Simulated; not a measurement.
# AgMnF4, a composed functional: a self-consistent calculation at fixed positions

Program: an electronic-structure code (development build), plane waves with its own PAW datasets. The cell is a known structure type with other elements put in, at an estimated volume. It was generated, and needn't be a real material.

## Input

Lengths are in Å, energies in eV and positions fractional. Keys for the starting density, mixing and convergence are left out.

```yaml
crystal:
  lattice:
    - [3.50133, 0.0, 0.0]
    - [0.0, 3.50133, 0.0]
    - [0.0, 0.0, 6.164122]
  atoms:
    - { symbol: Ag, position: [0.0, 0.0, 0.0] }
    - { symbol: Mn, position: [0.5, 0.5, 0.5], spin: 4.5 }
    - { symbol: F, position: [0.5, 0.0, 0.5] }
    - { symbol: F, position: [0.0, 0.5, 0.5] }
    - { symbol: F, position: [0.5, 0.5, 0.21] }
    - { symbol: F, position: [0.5, 0.5, 0.79] }
kpoints:
  mp_grid: { grid: [3, 3, 2], shift: [0, 0, 0] }
magnetization:
  spin_polarized: true
scf:
  occupations: { method: fermi_dirac }
hamiltonian:
  pseudopotentials: { kind: paw }
  xc:
    exchange: pbe
    correlation: pbe
    exx: { coeff: 0.235, omega: 0.13 }
basis:
  ecutwfc: 420
```

## Result

The hybrid ran on the mesh above. Its free energy and density were then corrected to a 5×5×3 mesh, by adding the change that a PBE run showed between the two meshes.

- Free energy: -14723.6069 eV per cell, -2453.9345 eV per atom (its zero depends on the PAW datasets)
- Valence electrons: 62
- k-points at the start of the run: 6
- Spin: collinear
- Total spin moment of the cell: about 3.9 μB

Electrons near each atom are the smooth valence density's integral over a sphere (radii in Å: Ag 1.40, Mn 1.40, F 0.96). The spheres may overlap, only waves up to 11 Å⁻¹ are summed, and the values aren't ionic charges. The spin moments are the program's own, from other spheres that don't overlap.

| Atom | Electrons | Spin moment, μB |
|---|---|---|
| Ag 1 | 17.70 | 0.02 |
| Mn 2 | 17.38 | 3.05 |
| F 3 | 6.93 | 0.04 |
| F 4 | 6.93 | 0.04 |
| F 5 | 6.77 | 0.03 |
| F 6 | 6.77 | 0.03 |

Long-wave Fourier components of the smooth valence density, as its integral over the cell times exp(-iG·r), in electrons:

| h k l | d, Å | Re | Im |
|---|---|---|---|
| 0 0 1 | 6.164 | -6.20 | 0.00 |
| 0 1 0 | 3.501 | -8.86 | 0.00 |
| 1 0 0 | 3.501 | -8.86 | 0.00 |
| 0 0 2 | 3.082 | 24.5 | 0.00 |
| 0 1 1 | 3.045 | 20.3 | 0.00 |
| 0 1 -1 | 3.045 | 20.3 | 0.00 |
| 1 0 1 | 3.045 | 20.3 | 0.00 |
| 1 0 -1 | 3.045 | 20.3 | 0.00 |
| 1 1 0 | 2.476 | 19.8 | 0.00 |
| 1 -1 0 | 2.476 | 19.8 | 0.00 |
| 0 1 2 | 2.313 | 9.76 | 0.00 |
| 0 1 -2 | 2.313 | 9.76 | 0.00 |
| 1 0 2 | 2.313 | 9.76 | 0.00 |
| 1 0 -2 | 2.313 | 9.76 | 0.00 |

This state isn't known to be the ground state.
